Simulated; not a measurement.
# Pr3Mg3Pt3, r2SCAN: a self-consistent calculation at fixed positions

Program: an electronic-structure code (development build), plane waves with its own PAW datasets. The cell is strained, with displaced atoms. It was generated, and needn't be a real material.

## Input

Lengths are in Å, energies in eV and positions fractional. Keys for the starting density, mixing and convergence are left out.

```yaml
crystal:
  lattice:
    - [7.693484, 0.168178, 0.184391]
    - [-3.701096, 6.42389, 0.057902]
    - [0.101139, 0.095065, 4.255722]
  atoms:
    - { symbol: Pr, position: [0.583011, 0.001292, 0.992906] }
    - { symbol: Pr, position: [0.453917, 0.451818, 0.925114] }
    - { symbol: Pr, position: [0.04139, 0.638947, 0.995324] }
    - { symbol: Mg, position: [0.247359, 0.009779, 0.501213] }
    - { symbol: Mg, position: [0.768295, 0.755176, 0.486567] }
    - { symbol: Mg, position: [0.003405, 0.263536, 0.503342] }
    - { symbol: Pt, position: [0.983305, 0.999941, 0.008378] }
    - { symbol: Pt, position: [0.66423, 0.331594, 0.514841] }
    - { symbol: Pt, position: [0.34703, 0.692091, 0.504409] }
kpoints:
  mp_grid: { grid: [3, 3, 4], shift: [0.0, 0.0, 0.5] }
magnetization:
  spin_polarized: false
scf:
  occupations: { method: fermi_dirac, width: 0.0246 }
  lower_state_search: standard
hamiltonian:
  pseudopotentials: { kind: paw }
  xc: r2scan
basis:
  ecutwfc: 500
```

## Result

- Free energy: -64238.6363 eV per cell, -7137.6263 eV per atom (its zero depends on the PAW datasets)
- Energy extrapolated to zero smearing: -64238.6027 eV per cell
- Valence electrons: 123
- k-points at the start of the run: 18
- Spin: not polarised

Electrons near each atom are the smooth valence density's integral over a sphere (radii in Å: Pr 1.40, Mg 1.40, Pt 1.40). The spheres may overlap, only waves up to 11 Å⁻¹ are summed, and the values aren't ionic charges.

| Atom | Electrons |
|---|---|
| Pr 1 | 10.40 |
| Pr 2 | 10.42 |
| Pr 3 | 10.40 |
| Mg 4 | 9.01 |
| Mg 5 | 9.09 |
| Mg 6 | 8.93 |
| Pt 7 | 16.99 |
| Pt 8 | 17.01 |
| Pt 9 | 17.05 |

Long-wave Fourier components of the smooth valence density, as its integral over the cell times exp(-iG·r), in electrons:

| h k l | d, Å | Re | Im |
|---|---|---|---|
| 1 0 0 | 6.740 | -0.34 | 1.61 |
| 0 1 0 | 6.499 | 4.81 | 5.39 |
| 1 -1 0 | 6.493 | 0.90 | -0.77 |
| 0 0 1 | 4.249 | -14.7 | 4.87 |
| 1 1 0 | 3.844 | 26.7 | -1.28 |
| 2 -1 0 | 3.841 | 22.3 | 6.72 |
| 1 -2 0 | 3.707 | 18.7 | 0.51 |
| 1 0 1 | 3.702 | 13.5 | -3.59 |
| 0 1 1 | 3.630 | 15.1 | -1.17 |
| 1 -1 1 | 3.584 | 13.3 | 2.33 |
| 1 -1 -1 | 3.528 | 11.9 | 1.20 |
| 1 0 -1 | 3.496 | 11.3 | 5.40 |
| 0 1 -1 | 3.487 | 10.2 | 7.05 |
| 2 0 0 | 3.370 | 8.99 | -0.93 |

This state isn't known to be the ground state.
